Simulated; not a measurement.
# Sn2ZnNa6, a composed functional: a self-consistent calculation at fixed positions

Program: an electronic-structure code (development build), plane waves with its own PAW datasets. The cell is a slab in vacuum. It was generated, and needn't be a real material.

## Input

Lengths are in Å, energies in eV and positions fractional. Keys for the starting density, mixing and convergence are left out.

```yaml
crystal:
  lattice:
    - [10.530228, 0.0, 0.0]
    - [-0.866346, 5.525737, 0.0]
    - [0.0, 0.0, 20.27224952]
  atoms:
    - { symbol: Sn, position: [0.902146, 0.012005, 0.55145113] }
    - { symbol: Sn, position: [0.465936, 0.350672, 0.58070761] }
    - { symbol: Zn, position: [0.066398, 0.916724, 0.46537786] }
    - { symbol: Na, position: [0.765824, 0.930275, 0.41933592] }
    - { symbol: Na, position: [0.410861, 0.846006, 0.51804344] }
    - { symbol: Na, position: [0.209315, 0.388815, 0.50925061] }
    - { symbol: Na, position: [0.958899, 0.355017, 0.42149786] }
    - { symbol: Na, position: [0.433888, 0.295741, 0.41929239] }
    - { symbol: Na, position: [0.711705, 0.457774, 0.50867095] }
kpoints:
  mp_grid: { grid: [2, 3, 1], shift: [0.5, 0.5, 0.0] }
magnetization:
  spin_polarized: false
scf:
  occupations: { method: gaussian, width: 0.0183 }
  lower_state_search: "off"
hamiltonian:
  pseudopotentials: { kind: paw }
  xc: { exchange: r2scan, correlation: pbe }
efield:
  axis: 3
  dipole_correction: true
  amplitude: 0.067
basis:
  ecutwfc: 500
```

## Result

- Free energy: -24328.3317 eV per cell, -2703.1480 eV per atom (its zero depends on the PAW datasets)
- Energy extrapolated to zero smearing: -24328.3284 eV per cell
- Valence electrons: 94
- k-points at the start of the run: 3
- Spin: not polarised

Electrons near each atom are the smooth valence density's integral over a sphere (radii in Å: Sn 1.40, Zn 1.40, Na 1.40). The spheres may overlap, only waves up to 11 Å⁻¹ are summed, and the values aren't ionic charges.

| Atom | Electrons |
|---|---|
| Sn 1 | 12.11 |
| Sn 2 | 12.09 |
| Zn 3 | 11.04 |
| Na 4 | 8.25 |
| Na 5 | 8.25 |
| Na 6 | 8.26 |
| Na 7 | 8.25 |
| Na 8 | 8.21 |
| Na 9 | 8.26 |

Long-wave Fourier components of the smooth valence density, as its integral over the cell times exp(-iG·r), in electrons:

| h k l | d, Å | Re | Im |
|---|---|---|---|
| 0 0 1 | 20.272 | -86.9 | -2.18 |
| 1 0 0 | 10.403 | 2.56 | 2.87 |
| 0 0 2 | 10.136 | 67.7 | 3.49 |
| 1 0 1 | 9.256 | -1.37 | -8.52 |
| 1 0 -1 | 9.256 | -5.21 | 4.41 |
| 1 0 2 | 7.260 | 2.10 | 11.0 |
| 1 0 -2 | 7.260 | 7.95 | -11.3 |
| 0 0 3 | 6.757 | -42.4 | -3.33 |
| 1 0 3 | 5.667 | -4.20 | -9.87 |
| 1 0 -3 | 5.667 | -9.19 | 16.2 |
| 0 1 0 | 5.526 | 4.82 | -16.1 |
| 0 1 1 | 5.331 | -4.05 | 11.6 |
| 0 1 -1 | 5.331 | -5.41 | 15.6 |
| 1 -1 0 | 5.227 | 22.4 | -1.05 |

This state isn't known to be the ground state.
